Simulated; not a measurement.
# Au2I6Rb2, r2SCAN with spin-orbit coupling: a self-consistent calculation at fixed positions

Program: an electronic-structure code (development build), plane waves with its own PAW datasets. The cell is a known structure type with other elements put in, then strained and with its atoms displaced. It was generated, and needn't be a real material.

## Input

Lengths are in Å, energies in eV and positions fractional. Keys for the starting density, mixing and convergence are left out.

```yaml
crystal:
  lattice:
    - [-0.035289, 7.975636, 0.010246]
    - [7.908853, -0.035289, 0.02779]
    - [3.9165, 3.962695, -5.766082]
  atoms:
    - { symbol: Au, position: [0.981845, 0.001333, 0.01514] }
    - { symbol: Au, position: [0.487401, 0.492054, 0.001833] }
    - { symbol: I, position: [0.235474, 0.260039, 0.97965] }
    - { symbol: I, position: [0.245453, 0.778556, 0.982808] }
    - { symbol: I, position: [0.777701, 0.770393, 0.990706] }
    - { symbol: I, position: [0.784842, 0.222494, 0.018816] }
    - { symbol: I, position: [0.723962, 0.722734, 0.563235] }
    - { symbol: I, position: [0.277553, 0.302501, 0.420819] }
    - { symbol: Rb, position: [0.757169, 0.242843, 0.50402] }
    - { symbol: Rb, position: [0.238847, 0.727013, 0.496773] }
kpoints:
  mp_grid: { grid: [3, 3, 3], shift: [0.5, 0.5, 0.0] }
magnetization:
  noncollinear: true
  spin_orbit: true
scf:
  occupations: { method: fermi_dirac }
hamiltonian:
  pseudopotentials: { kind: paw_fr }
  xc: r2scan
basis:
  ecutwfc: 500
```

## Result

- Free energy: -77927.4686 eV per cell, -7792.7469 eV per atom (its zero depends on the PAW datasets)
- Energy extrapolated to zero smearing: -77927.4671 eV per cell
- Valence electrons: 158
- k-points at the start of the run: 14
- Spin: spinor wavefunctions, with every site's spin moment under 0.01 μB

Electrons near each atom are the smooth valence density's integral over a sphere (radii in Å: Au 1.40, I 1.40, Rb 1.40). The spheres may overlap, only waves up to 11 Å⁻¹ are summed, and the values aren't ionic charges.

| Atom | Electrons |
|---|---|
| Au 1 | 18.11 |
| Au 2 | 18.05 |
| I 3 | 15.14 |
| I 4 | 15.12 |
| I 5 | 15.15 |
| I 6 | 15.29 |
| I 7 | 15.19 |
| I 8 | 15.25 |
| Rb 9 | 7.44 |
| Rb 10 | 7.44 |

Long-wave Fourier components of the smooth valence density, as the integral over the cell of the density times exp(-iG·r), in electrons:

| h k l | d, Å | Re | Im |
|---|---|---|---|
| 1 0 0 | 6.574 | 3.37 | 0.08 |
| 1 0 1 | 6.558 | 2.57 | -1.65 |
| 0 1 0 | 6.551 | -1.93 | -0.55 |
| 0 1 1 | 6.508 | -1.02 | -2.10 |
| 0 0 1 | 5.785 | 50.5 | -0.47 |
| 1 -1 0 | 5.641 | 48.7 | 9.81 |
| 1 1 1 | 5.591 | 48.1 | -2.04 |
| 1 -1 1 | 4.045 | 19.9 | 2.84 |
| 1 1 0 | 4.034 | 16.9 | 7.40 |
| 1 -1 -1 | 4.032 | 16.3 | 3.37 |
| 1 1 2 | 4.007 | 17.2 | -2.76 |
| 2 0 1 | 3.988 | 17.2 | 9.47 |
| 0 2 1 | 3.954 | 14.8 | 1.77 |
| 0 1 -1 | 3.476 | 21.1 | -1.57 |

This state isn't known to be the ground state.
